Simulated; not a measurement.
# Sr2Cu2O4, r2SCAN +U: a self-consistent calculation at fixed positions

Program: an electronic-structure code (development build), plane waves with its own PAW datasets. The cell is strained, with displaced atoms. It was generated, and needn't be a real material.

## Input

Lengths are in Å, energies in eV and positions fractional. Keys for the starting density, mixing and convergence are left out.

```yaml
crystal:
  lattice:
    - [3.563148, -0.012071, 0.012575]
    - [1.809215, -8.254087, 0.021991]
    - [-0.01383, 0.007543, -3.967917]
  atoms:
    - { symbol: Sr, position: [0.300296, 0.300924, 0.745337] }
    - { symbol: Sr, position: [0.656561, 0.643691, 0.278021] }
    - { symbol: Cu, position: [0.118772, 0.868859, 0.741315] }
    - { symbol: Cu, position: [0.938313, 0.130148, 0.207934] }
    - { symbol: O, position: [0.972088, 0.10047, 0.800829] }
    - { symbol: O, position: [0.037818, 0.873862, 0.223374] }
    - { symbol: O, position: [0.23799, 0.652769, 0.782653] }
    - { symbol: O, position: [0.809451, 0.359027, 0.249712] }
kpoints:
  mp_grid: { grid: [5, 3, 5], shift: [0.5, 0.5, 0.5] }
magnetization:
  spin_polarized: true
scf:
  occupations: { method: fermi_dirac, width: 0.0273 }
hamiltonian:
  pseudopotentials: { kind: paw }
  xc: r2scan
  hubbard: { projectors: atomic, sites: [{ species: Cu, l: d, u_eff: 2.09 }] }
basis:
  ecutwfc: 500
```

## Result

- Free energy: -22649.1792 eV per cell, -2831.1474 eV per atom (its zero depends on the PAW datasets)
- Energy extrapolated to zero smearing: -22649.1778 eV per cell
- Valence electrons: 82
- k-points at the start of the run: 38
- Spin: collinear
- Total spin moment of the cell: about 0.8 μB

Electrons near each atom are the smooth valence density's integral over a sphere (radii in Å: Sr 1.40, Cu 1.40, O 0.95). The spheres may overlap, only waves up to 11 Å⁻¹ are summed, and the values aren't ionic charges. The spin moments are the program's own, from other spheres that don't overlap.

| Atom | Electrons | Spin moment, μB |
|---|---|---|
| Sr 1 | 8.14 | 0.00 |
| Sr 2 | 8.16 | 0.00 |
| Cu 3 | 19.31 | 0.02 |
| Cu 4 | 19.68 | 0.42 |
| O 5 | 5.87 | 0.11 |
| O 6 | 5.62 | 0.11 |
| O 7 | 5.69 | 0.01 |
| O 8 | 5.68 | 0.08 |

Long-wave Fourier components of the smooth valence density, as the integral over the cell of the density times exp(-iG·r), in electrons:

| h k l | d, Å | Re | Im |
|---|---|---|---|
| 0 1 0 | 8.248 | 18.3 | -0.33 |
| 0 2 0 | 4.124 | -10.2 | -1.96 |
| 0 0 1 | 3.968 | 5.63 | 0.26 |
| 0 1 -1 | 3.581 | 18.3 | -6.39 |
| 0 1 1 | 3.570 | -10.1 | -1.04 |
| 1 1 0 | 3.487 | 38.0 | -8.00 |
| 1 0 0 | 3.478 | 32.5 | -5.83 |
| 1 2 0 | 2.999 | 15.9 | 4.29 |
| 1 -1 0 | 2.981 | 11.6 | -0.91 |
| 0 2 -1 | 2.865 | 18.0 | -3.25 |
| 0 2 1 | 2.854 | -17.6 | -7.23 |
| 0 3 0 | 2.749 | -10.8 | 1.99 |
| 1 1 -1 | 2.630 | 20.0 | -1.49 |
| 1 0 -1 | 2.623 | -22.2 | 3.18 |

This state isn't known to be the ground state.
